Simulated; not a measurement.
# Sb2Te2I2, PBE: a self-consistent calculation at fixed positions

Program: an electronic-structure code (development build), plane waves with its own PAW datasets. The cell is strained, with displaced atoms. It was generated, and needn't be a real material.

## Input

Lengths are in Å, energies in eV and positions fractional. Keys for the starting density, mixing and convergence are left out.

```yaml
crystal:
  lattice:
    - [7.645835, -0.112107, -0.26125]
    - [0.1892, 5.99772, 3.871655]
    - [-1.310599, -1.024792, 3.956679]
  atoms:
    - { symbol: Sb, position: [0.735563, 0.537485, 0.612132] }
    - { symbol: Sb, position: [0.242219, 0.483767, 0.386433] }
    - { symbol: Te, position: [0.136539, 0.317872, 0.834826] }
    - { symbol: Te, position: [0.876817, 0.74295, 0.065175] }
    - { symbol: I, position: [0.666576, 0.270291, 0.139886] }
    - { symbol: I, position: [0.336442, 0.781084, 0.76022] }
kpoints:
  mp_grid: { grid: [3, 3, 5], shift: [0.0, 0.5, 0.5] }
magnetization:
  spin_polarized: false
scf:
  occupations: { method: fermi_dirac }
hamiltonian:
  pseudopotentials: { kind: paw }
  xc: pbe
basis:
  ecutwfc: 420
```

## Result

- Free energy: -41952.5943 eV per cell, -6992.0990 eV per atom (its zero depends on the PAW datasets)
- Energy extrapolated to zero smearing: -41952.5696 eV per cell
- Valence electrons: 96
- k-points at the start of the run: 23
- Spin: not polarised

Electrons near each atom are the smooth valence density's integral over a sphere (radii in Å: Sb 1.40, Te 1.40, I 1.40). The spheres may overlap, only waves up to 11 Å⁻¹ are summed, and the values aren't ionic charges.

| Atom | Electrons |
|---|---|
| Sb 1 | 13.05 |
| Sb 2 | 13.28 |
| Te 3 | 14.37 |
| Te 4 | 14.13 |
| I 5 | 15.14 |
| I 6 | 15.08 |

Long-wave Fourier components of the smooth valence density, as its integral over the cell times exp(-iG·r), in electrons:

| h k l | d, Å | Re | Im |
|---|---|---|---|
| 1 0 0 | 7.176 | 3.48 | -0.76 |
| 0 1 0 | 6.796 | -31.3 | 2.87 |
| 1 1 0 | 5.209 | -2.28 | 1.17 |
| 1 -1 0 | 4.699 | -5.41 | -0.91 |
| 1 0 -1 | 4.025 | -8.33 | 8.44 |
| 1 -1 -1 | 3.949 | 8.31 | -6.34 |
| 0 1 1 | 3.905 | 1.95 | -2.88 |
| 0 0 1 | 3.851 | 8.70 | 7.94 |
| 2 0 0 | 3.588 | -32.3 | -2.43 |
| 0 2 0 | 3.398 | -19.9 | 11.5 |
| 2 1 0 | 3.317 | -19.2 | 10.2 |
| 2 0 -1 | 3.246 | 13.4 | 2.79 |
| 1 2 0 | 3.201 | 12.1 | -2.07 |
| 2 -1 -1 | 3.139 | 21.9 | -8.57 |

This state isn't known to be the ground state.
